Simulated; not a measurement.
# Ni2TiGa, r2SCAN: a self-consistent calculation at fixed positions

Program: an electronic-structure code (development build), plane waves with its own PAW datasets. The cell is a crystal's, with a point defect. It was generated, and needn't be a real material.

## Input

Lengths are in Å, energies in eV and positions fractional. Keys for the starting density, mixing and convergence are left out.

```yaml
crystal:
  lattice:
    - [-0.028888, 2.918563, 2.920166]
    - [2.866607, -0.073163, 2.964441]
    - [2.853448, 2.94968, -0.060004]
  atoms:
    - { symbol: Ni, position: [0.27125, 0.244916, 0.213744] }
    - { symbol: Ti, position: [0.758043, 0.736653, 0.765486] }
    - { symbol: Ni, position: [0.488852, 0.49664, 0.492505] }
    - { symbol: Ga, position: [0.000253, 0.988282, 0.988456] }
kpoints:
  mp_grid: { grid: [5, 5, 5], shift: [0.5, 0.5, 0.0] }
magnetization:
  spin_polarized: false
scf:
  occupations: { method: fermi_dirac }
  lower_state_search: "off"
hamiltonian:
  pseudopotentials: { kind: paw }
  xc: r2scan
basis:
  ecutwfc: 500
```

## Result

- Free energy: -17986.5106 eV per cell, -4496.6277 eV per atom (its zero depends on the PAW datasets)
- Energy extrapolated to zero smearing: -17986.4612 eV per cell
- Valence electrons: 61
- k-points at the start of the run: 63
- Spin: not polarised

Electrons near each atom are the smooth valence density's integral over a sphere (radii in Å: Ni 1.38, Ti 1.40, Ga 1.40). The spheres may overlap, only waves up to 11 Å⁻¹ are summed, and the values aren't ionic charges.

| Atom | Electrons |
|---|---|
| Ni 1 | 17.90 |
| Ti 2 | 11.19 |
| Ni 3 | 17.90 |
| Ga 4 | 12.52 |

Long-wave Fourier components of the smooth valence density, as the integral over the cell of the density times exp(-iG·r), in electrons:

| h k l | d, Å | Re | Im |
|---|---|---|---|
| 0 1 0 | 3.441 | -4.97 | -6.05 |
| 0 0 1 | 3.421 | -0.66 | -6.08 |
| 1 0 0 | 3.376 | -6.20 | -7.35 |
| 1 1 1 | 3.331 | -7.00 | 5.76 |
| 1 1 0 | 2.971 | 1.84 | 3.04 |
| 1 0 1 | 2.969 | 1.87 | 2.04 |
| 0 1 1 | 2.874 | 2.22 | -1.13 |
| 0 1 -1 | 2.138 | 34.3 | -1.49 |
| 1 -1 0 | 2.080 | 33.5 | -2.46 |
| 1 0 -1 | 2.072 | 32.9 | -3.85 |
| 2 1 1 | 2.064 | 33.1 | 2.59 |
| 1 2 1 | 2.060 | 33.0 | 5.03 |
| 1 1 2 | 2.050 | 32.2 | 6.41 |
| 1 -1 1 | 1.809 | -1.58 | -6.41 |

This state isn't known to be the ground state. Spin polarisation was switched off, and a magnetic state may lie much lower.
